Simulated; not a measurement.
# Al3Y3Ge2Ni, PBE: a self-consistent calculation at fixed positions

Program: an electronic-structure code (development build), plane waves with its own PAW datasets. The cell is strained, with displaced atoms. It was generated, and needn't be a real material.

## Input

Lengths are in Å, energies in eV and positions fractional. Keys for the starting density, mixing and convergence are left out.

```yaml
crystal:
  lattice:
    - [6.819009, 0.213947, 0.207017]
    - [0.213947, 6.903796, -0.134735]
    - [0.123842, -0.080601, 4.169252]
  atoms:
    - { symbol: Al, position: [0.228511, 0.012905, 0.645623] }
    - { symbol: Al, position: [0.80706, 0.801162, 0.497257] }
    - { symbol: Al, position: [0.00816, 0.213779, 0.463758] }
    - { symbol: "Y", position: [0.56396, 0.993809, 0.039] }
    - { symbol: "Y", position: [0.402809, 0.396031, 0.976573] }
    - { symbol: "Y", position: [0.982237, 0.63012, 0.024925] }
    - { symbol: Ge, position: [0.32362, 0.6337, 0.51597] }
    - { symbol: Ge, position: [0.712633, 0.310167, 0.487693] }
    - { symbol: Ni, position: [0.031084, 0.002056, 0.97418] }
kpoints:
  mp_grid: { grid: [3, 3, 4], shift: [0.5, 0.0, 0.0] }
magnetization:
  spin_polarized: false
scf:
  occupations: { method: fermi_dirac }
  lower_state_search: "off"
hamiltonian:
  pseudopotentials: { kind: paw }
  xc: pbe
basis:
  ecutwfc: 420
```

## Result

- Free energy: -27584.7460 eV per cell, -3064.9718 eV per atom (its zero depends on the PAW datasets)
- Energy extrapolated to zero smearing: -27584.6446 eV per cell
- Valence electrons: 88
- k-points at the start of the run: 19
- Spin: not polarised

Electrons near each atom are the smooth valence density's integral over a sphere (radii in Å: Al 1.40, Y 1.40, Ge 1.40, Ni 1.38). The spheres may overlap, only waves up to 11 Å⁻¹ are summed, and the values aren't ionic charges.

| Atom | Electrons |
|---|---|
| Al 1 | 3.09 |
| Al 2 | 2.17 |
| Al 3 | 2.60 |
| Y 4 | 8.94 |
| Y 5 | 9.06 |
| Y 6 | 9.09 |
| Ge 7 | 12.97 |
| Ge 8 | 13.10 |
| Ni 9 | 17.89 |

Long-wave Fourier components of the smooth valence density, as its integral over the cell times exp(-iG·r), in electrons:

| h k l | d, Å | Re | Im |
|---|---|---|---|
| 0 1 0 | 6.889 | 2.66 | -1.29 |
| 1 0 0 | 6.800 | 4.34 | -3.16 |
| 1 1 0 | 5.002 | 27.3 | 11.7 |
| 1 -1 0 | 4.691 | 0.19 | -2.10 |
| 0 0 1 | 4.161 | 10.3 | 1.75 |
| 1 0 1 | 3.651 | 20.0 | -2.88 |
| 0 1 -1 | 3.629 | 21.7 | 1.83 |
| 0 1 1 | 3.498 | 21.0 | 3.97 |
| 1 0 -1 | 3.455 | 11.4 | -5.97 |
| 0 2 0 | 3.445 | 12.3 | -3.42 |
| 2 0 0 | 3.400 | 9.19 | 0.98 |
| 1 -1 1 | 3.229 | 21.7 | -3.46 |
| 1 1 1 | 3.223 | -12.4 | 12.2 |
| 1 1 -1 | 3.175 | -13.9 | 2.67 |

This state isn't known to be the ground state.
